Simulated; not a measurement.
# TmN, PBE: a self-consistent calculation at fixed positions

Program: an electronic-structure code (development build), plane waves with its own PAW datasets. The cell is a known structure type with other elements put in, then strained and with its atoms displaced. It was generated, and needn't be a real material.

## Input

Lengths are in Å, energies in eV and positions fractional. Keys for the starting density, mixing and convergence are left out.

```yaml
crystal:
  lattice:
    - [1.6e-05, 2.360583, 2.362387]
    - [2.361778, -0.000239, 2.362643]
    - [2.362766, 2.361826, -0.001227]
  atoms:
    - { symbol: Tm, position: [0.045727, 0.921971, 0.01348] }
    - { symbol: "N", position: [0.469444, 0.452295, 0.570897] }
kpoints:
  mp_grid: { grid: [7, 7, 7], shift: [0.0, 0.0, 0.0] }
magnetization:
  spin_polarized: false
scf:
  occupations: { method: fermi_dirac }
  lower_state_search: "off"
hamiltonian:
  pseudopotentials: { kind: paw }
  xc: pbe
basis:
  ecutwfc: 420
```

## Result

- Free energy: -13297.7281 eV per cell, -6648.8641 eV per atom (its zero depends on the PAW datasets)
- Energy extrapolated to zero smearing: -13297.5767 eV per cell
- Valence electrons: 28
- k-points at the start of the run: 172
- Spin: not polarised

Electrons near each atom are the smooth valence density's integral over a sphere (radii in Å: Tm 1.40, N 1.02). The spheres may overlap, only waves up to 11 Å⁻¹ are summed, and the values aren't ionic charges.

| Atom | Electrons |
|---|---|
| Tm 1 | 21.26 |
| N 2 | 4.89 |

Long-wave Fourier components of the smooth valence density, as its integral over the cell times exp(-iG·r), in electrons:

| h k l | d, Å | Re | Im |
|---|---|---|---|
| 0 0 1 | 2.729 | 11.9 | 0.13 |
| 0 1 0 | 2.728 | 10.0 | 6.04 |
| 1 1 1 | 2.727 | 11.5 | 1.60 |
| 1 0 0 | 2.727 | 11.1 | -4.83 |
| 1 1 0 | 2.363 | 15.5 | 4.00 |
| 0 1 1 | 2.362 | 15.0 | 4.84 |
| 1 0 1 | 2.361 | 15.1 | -5.53 |
| 1 0 -1 | 1.671 | 10.3 | -1.05 |
| 0 1 -1 | 1.671 | 8.86 | 6.02 |
| 1 1 2 | 1.670 | 10.6 | -0.23 |
| 1 2 1 | 1.670 | 8.96 | 5.80 |
| 2 1 1 | 1.670 | 10.5 | -1.24 |
| 1 -1 0 | 1.670 | 8.03 | -6.69 |
| 1 1 -1 | 1.425 | 6.65 | 1.43 |

This state isn't known to be the ground state.
